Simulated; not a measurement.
# C2H2, PBEsol: a self-consistent calculation at fixed positions

Program: an electronic-structure code (development build), plane waves with its own PAW datasets. The system is an isolated atom, molecule or cluster in a periodic box.

## Input

Lengths are in Å, energies in eV and positions fractional. Keys for the starting density, mixing and convergence are left out.

```yaml
crystal:
  lattice:
    - [10.431878, 0.0, 0.0]
    - [0.0, 12.987425, 0.0]
    - [0.0, 0.0, 12.388628]
  atoms:
    - { symbol: C, position: [0.493297292, 0.538060472, 0.527000809] }
    - { symbol: C, position: [0.503101759, 0.465318857, 0.476872528] }
    - { symbol: H, position: [0.506702708, 0.603769234, 0.584617682] }
    - { symbol: H, position: [0.494992776, 0.396230766, 0.415382318] }
kpoints:
  mp_grid: { grid: [1, 1, 1], shift: [0.0, 0.0, 0.0] }
magnetization:
  spin_polarized: false
scf:
  occupations: { method: fixed }
  lower_state_search: "off"
hamiltonian:
  pseudopotentials: { kind: paw }
  xc: pbesol
basis:
  ecutwfc: 420
```

## Result

- Free energy: -521.4505 eV per cell, -130.3626 eV per atom (its zero depends on the PAW datasets)
- Valence electrons: 10
- k-points at the start of the run: 1
- Spin: not polarised

Electrons near each atom are the smooth valence density's integral over a sphere (radii in Å: C 1.06, H 0.66). The spheres may overlap, only waves up to 11 Å⁻¹ are summed, and the values aren't ionic charges.

| Atom | Electrons |
|---|---|
| C 1 | 4.65 |
| C 2 | 4.59 |
| H 3 | 0.78 |
| H 4 | 0.72 |

Long-wave Fourier components of the smooth valence density, as its integral over the cell times exp(-iG·r), in electrons:

| h k l | d, Å | Re | Im |
|---|---|---|---|
| 0 1 0 | 12.987 | -9.17 | 0.08 |
| 0 0 1 | 12.389 | -9.35 | 0.10 |
| 1 0 0 | 10.432 | -9.51 | -0.08 |
| 0 1 1 | 8.964 | 7.88 | -0.17 |
| 0 1 -1 | 8.964 | 9.32 | 0.01 |
| 1 1 0 | 8.133 | 8.74 | 0.00 |
| 1 -1 0 | 8.133 | 8.70 | 0.16 |
| 1 0 1 | 7.980 | 8.90 | -0.02 |
| 1 0 -1 | 7.980 | 8.88 | 0.17 |
| 1 1 1 | 6.799 | -7.53 | 0.09 |
| 1 1 -1 | 6.799 | -8.88 | -0.09 |
| 1 -1 1 | 6.799 | -8.86 | -0.06 |
| 1 -1 -1 | 6.799 | -7.45 | -0.23 |
| 0 2 0 | 6.494 | 7.04 | -0.14 |

This state isn't known to be the ground state.
